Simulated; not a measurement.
# S5Ag2SeCl2Bi4, PBE: a self-consistent calculation at fixed positions

Program: an electronic-structure code (development build), plane waves with its own PAW datasets. The cell is a crystal's, with a point defect. It was generated, and needn't be a real material.

## Input

Lengths are in Å, energies in eV and positions fractional. Keys for the starting density, mixing and convergence are left out.

```yaml
crystal:
  lattice:
    - [7.848246, 0.026535, 0.071111]
    - [0.013665, 4.194087, 0.099432]
    - [-2.399043, 0.253724, 10.679924]
  atoms:
    - { symbol: S, position: [0.032728, 0.264549, 0.137471] }
    - { symbol: S, position: [0.95812, 0.755381, 0.856903] }
    - { symbol: Ag, position: [0.053517, 0.256032, 0.41457] }
    - { symbol: Ag, position: [0.965925, 0.750569, 0.584802] }
    - { symbol: S, position: [0.680746, 0.290932, 0.602129] }
    - { symbol: S, position: [0.339557, 0.739723, 0.414927] }
    - { symbol: Se, position: [0.187415, 0.27296, 0.663014] }
    - { symbol: S, position: [0.786244, 0.776106, 0.345451] }
    - { symbol: Cl, position: [0.60072, 0.22225, 0.883141] }
    - { symbol: Cl, position: [0.423894, 0.785485, 0.097701] }
    - { symbol: Bi, position: [0.553302, 0.239567, 0.327729] }
    - { symbol: Bi, position: [0.472041, 0.743646, 0.653145] }
    - { symbol: Bi, position: [0.216634, 0.273655, 0.946756] }
    - { symbol: Bi, position: [0.789293, 0.719105, 0.076947] }
kpoints:
  mp_grid: { grid: [3, 4, 2], shift: [0.0, 0.5, 0.0] }
magnetization:
  spin_polarized: false
scf:
  occupations: { method: fermi_dirac }
  lower_state_search: "off"
hamiltonian:
  pseudopotentials: { kind: paw }
  xc: pbe
total_charge: 2
basis:
  ecutwfc: 420
```

## Result

- Free energy: -76925.2915 eV per cell, -5494.6637 eV per atom (its zero depends on the PAW datasets)
- Energy extrapolated to zero smearing: -76925.1475 eV per cell
- Valence electrons: 156
- k-points at the start of the run: 12
- Spin: not polarised

Electrons near each atom are the smooth valence density's integral over a sphere (radii in Å: S 1.32, Ag 1.40, Se 1.40, Cl 1.28, Bi 1.40). The spheres may overlap, only waves up to 11 Å⁻¹ are summed, and the values aren't ionic charges.

| Atom | Electrons |
|---|---|
| S 1 | 5.11 |
| S 2 | 4.99 |
| Ag 3 | 17.77 |
| Ag 4 | 17.83 |
| S 5 | 5.06 |
| S 6 | 5.11 |
| Se 7 | 14.84 |
| S 8 | 5.17 |
| Cl 9 | 6.11 |
| Cl 10 | 6.15 |
| Bi 11 | 12.50 |
| Bi 12 | 12.57 |
| Bi 13 | 12.47 |
| Bi 14 | 12.47 |

Long-wave Fourier components of the smooth valence density, as its integral over the cell times exp(-iG·r), in electrons:

| h k l | d, Å | Re | Im |
|---|---|---|---|
| 0 0 1 | 10.692 | -23.4 | 6.98 |
| 1 0 0 | 7.672 | 15.9 | -7.34 |
| 1 0 -1 | 6.968 | -27.1 | 1.23 |
| 1 0 1 | 5.691 | 2.70 | 8.66 |
| 0 0 2 | 5.346 | 17.2 | -11.7 |
| 1 0 -2 | 4.897 | 17.0 | 1.83 |
| 0 1 0 | 4.190 | -4.47 | -8.81 |
| 1 0 2 | 4.008 | 20.5 | -4.70 |
| 0 1 1 | 3.967 | -6.04 | 0.16 |
| 2 0 -1 | 3.880 | -31.5 | 10.3 |
| 0 1 -1 | 3.839 | 6.35 | 4.90 |
| 2 0 0 | 3.836 | 18.7 | -12.1 |
| 1 1 0 | 3.704 | -29.7 | -2.54 |
| 1 -1 0 | 3.652 | 23.2 | 5.96 |

This state isn't known to be the ground state.
